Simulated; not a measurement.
# CsBr5Bi, r2SCAN: a self-consistent calculation at fixed positions

Program: an electronic-structure code (development build), plane waves with its own PAW datasets. The system is an isolated atom, molecule or cluster in a periodic box.

## Input

Lengths are in Å, energies in eV and positions fractional. Keys for the starting density, mixing and convergence are left out.

```yaml
crystal:
  lattice:
    - [14.299668, 0.0, 0.0]
    - [0.0, 10.884947, 0.0]
    - [0.0, 0.0, 17.647503]
  atoms:
    - { symbol: Cs, position: [0.506124934, 0.459971541, 0.416833488] }
    - { symbol: Br, position: [0.726810809, 0.428180823, 0.534962468] }
    - { symbol: Br, position: [0.385271319, 0.641108505, 0.587090413] }
    - { symbol: Bi, position: [0.327854638, 0.445429047, 0.644835347] }
    - { symbol: Br, position: [0.273189191, 0.358891495, 0.495653299] }
    - { symbol: Br, position: [0.518484675, 0.610945197, 0.221363603] }
    - { symbol: Br, position: [0.383742154, 0.496490863, 0.778636397] }
kpoints:
  mp_grid: { grid: [1, 1, 1], shift: [0.0, 0.0, 0.0] }
magnetization:
  spin_polarized: false
scf:
  occupations: { method: gaussian, width: 0.0658 }
  lower_state_search: "off"
hamiltonian:
  pseudopotentials: { kind: paw }
  xc: r2scan
basis:
  ecutwfc: 500
```

## Result

- Free energy: -32064.0485 eV per cell, -4580.5784 eV per atom (its zero depends on the PAW datasets)
- Energy extrapolated to zero smearing: -32064.0083 eV per cell
- Valence electrons: 59
- k-points at the start of the run: 1
- Spin: not polarised

Electrons near each atom are the smooth valence density's integral over a sphere (radii in Å: Cs 1.40, Br 1.40, Bi 1.40). The spheres may overlap, only waves up to 11 Å⁻¹ are summed, and the values aren't ionic charges.

| Atom | Electrons |
|---|---|
| Cs 1 | 6.67 |
| Br 2 | 5.91 |
| Br 3 | 6.09 |
| Bi 4 | 12.65 |
| Br 5 | 6.02 |
| Br 6 | 5.90 |
| Br 7 | 6.07 |

Long-wave Fourier components of the smooth valence density, as its integral over the cell times exp(-iG·r), in electrons:

| h k l | d, Å | Re | Im |
|---|---|---|---|
| 0 0 1 | 17.648 | -33.2 | 11.8 |
| 1 0 0 | 14.300 | -33.8 | -20.2 |
| 1 0 1 | 11.110 | 30.2 | 8.12 |
| 1 0 -1 | 11.110 | -0.63 | 12.6 |
| 0 1 0 | 10.885 | -46.9 | -5.38 |
| 0 1 1 | 9.264 | 30.4 | -2.17 |
| 0 1 -1 | 9.264 | 20.7 | 19.8 |
| 0 0 2 | 8.824 | 3.77 | -14.6 |
| 1 1 0 | 8.661 | 23.9 | 12.6 |
| 1 -1 0 | 8.661 | 30.6 | 18.0 |
| 1 1 1 | 7.775 | -26.4 | -5.65 |
| 1 1 -1 | 7.775 | 6.14 | -10.2 |
| 1 -1 1 | 7.775 | -23.7 | -1.95 |
| 1 -1 -1 | 7.775 | -3.24 | -7.73 |

This state isn't known to be the ground state.
